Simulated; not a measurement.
# K4P4Na2In2, PBE: a self-consistent calculation at fixed positions

Program: an electronic-structure code (development build), plane waves with its own PAW datasets. The cell is a slab in vacuum. It was generated, and needn't be a real material.

## Input

Lengths are in Å, energies in eV and positions fractional. Keys for the starting density, mixing and convergence are left out.

```yaml
crystal:
  lattice:
    - [6.608154, 0.0, 0.0]
    - [-3.39924, -8.377744, 0.0]
    - [0.0, 0.0, 20.52557187]
  atoms:
    - { symbol: K, position: [0.748914, 0.57, 0.39301171] }
    - { symbol: K, position: [0.152275, 0.32588, 0.36879401] }
    - { symbol: K, position: [0.590692, 0.161704, 0.49998998] }
    - { symbol: K, position: [0.208243, 0.397257, 0.56200397] }
    - { symbol: P, position: [0.47017, 0.859822, 0.63120599] }
    - { symbol: P, position: [0.337432, 0.679382, 0.45032229] }
    - { symbol: P, position: [0.803532, 0.555856, 0.55991742] }
    - { symbol: P, position: [0.050756, 0.020335, 0.50569526] }
    - { symbol: Na, position: [0.22329, 0.978987, 0.39212673] }
    - { symbol: Na, position: [0.71729, 0.960802, 0.39256221] }
    - { symbol: In, position: [0.670451, 0.782149, 0.53486216] }
    - { symbol: In, position: [0.154202, 0.778696, 0.53750441] }
kpoints:
  mp_grid: { grid: [3, 2, 1], shift: [0.0, 0.5, 0.0] }
magnetization:
  spin_polarized: false
scf:
  occupations: { method: fermi_dirac }
hamiltonian:
  pseudopotentials: { kind: paw }
  xc: pbe
basis:
  ecutwfc: 420
efield:
  axis: 3
  dipole_correction: true
  amplitude: -0.129
```

## Result

- Free energy: -23342.0150 eV per cell, -1945.1679 eV per atom (its zero depends on the PAW datasets)
- Energy extrapolated to zero smearing: -23341.8543 eV per cell
- Valence electrons: 100
- k-points at the start of the run: 3
- Spin: not polarised

Electrons near each atom are the smooth valence density's integral over a sphere (radii in Å: K 1.40, P 1.39, Na 1.40, In 1.40). The spheres may overlap, only waves up to 11 Å⁻¹ are summed, and the values aren't ionic charges.

| Atom | Electrons |
|---|---|
| K 1 | 7.82 |
| K 2 | 7.82 |
| K 3 | 7.83 |
| K 4 | 7.81 |
| P 5 | 4.10 |
| P 6 | 4.37 |
| P 7 | 4.35 |
| P 8 | 4.35 |
| Na 9 | 8.31 |
| Na 10 | 8.27 |
| In 11 | 11.52 |
| In 12 | 11.59 |

Long-wave Fourier components of the smooth valence density, as its integral over the cell times exp(-iG·r), in electrons:

| h k l | d, Å | Re | Im |
|---|---|---|---|
| 0 0 1 | 20.526 | -86.3 | -9.69 |
| 0 0 2 | 10.263 | 52.9 | 11.2 |
| 0 1 0 | 8.378 | 9.20 | 19.8 |
| 0 1 1 | 7.756 | -14.4 | -22.0 |
| 0 1 -1 | 7.756 | -1.62 | -15.3 |
| 0 0 3 | 6.842 | -17.3 | -1.84 |
| 0 1 2 | 6.490 | 14.3 | 22.1 |
| 0 1 -2 | 6.490 | -3.81 | 8.89 |
| 1 -1 0 | 6.171 | 2.52 | 4.06 |
| 1 0 0 | 6.123 | -0.46 | -2.92 |
| 1 -1 1 | 5.910 | -2.52 | -7.34 |
| 1 -1 -1 | 5.910 | -0.66 | 2.89 |
| 1 0 1 | 5.868 | 1.45 | -1.48 |
| 1 0 -1 | 5.868 | -0.33 | 5.23 |

This state isn't known to be the ground state.
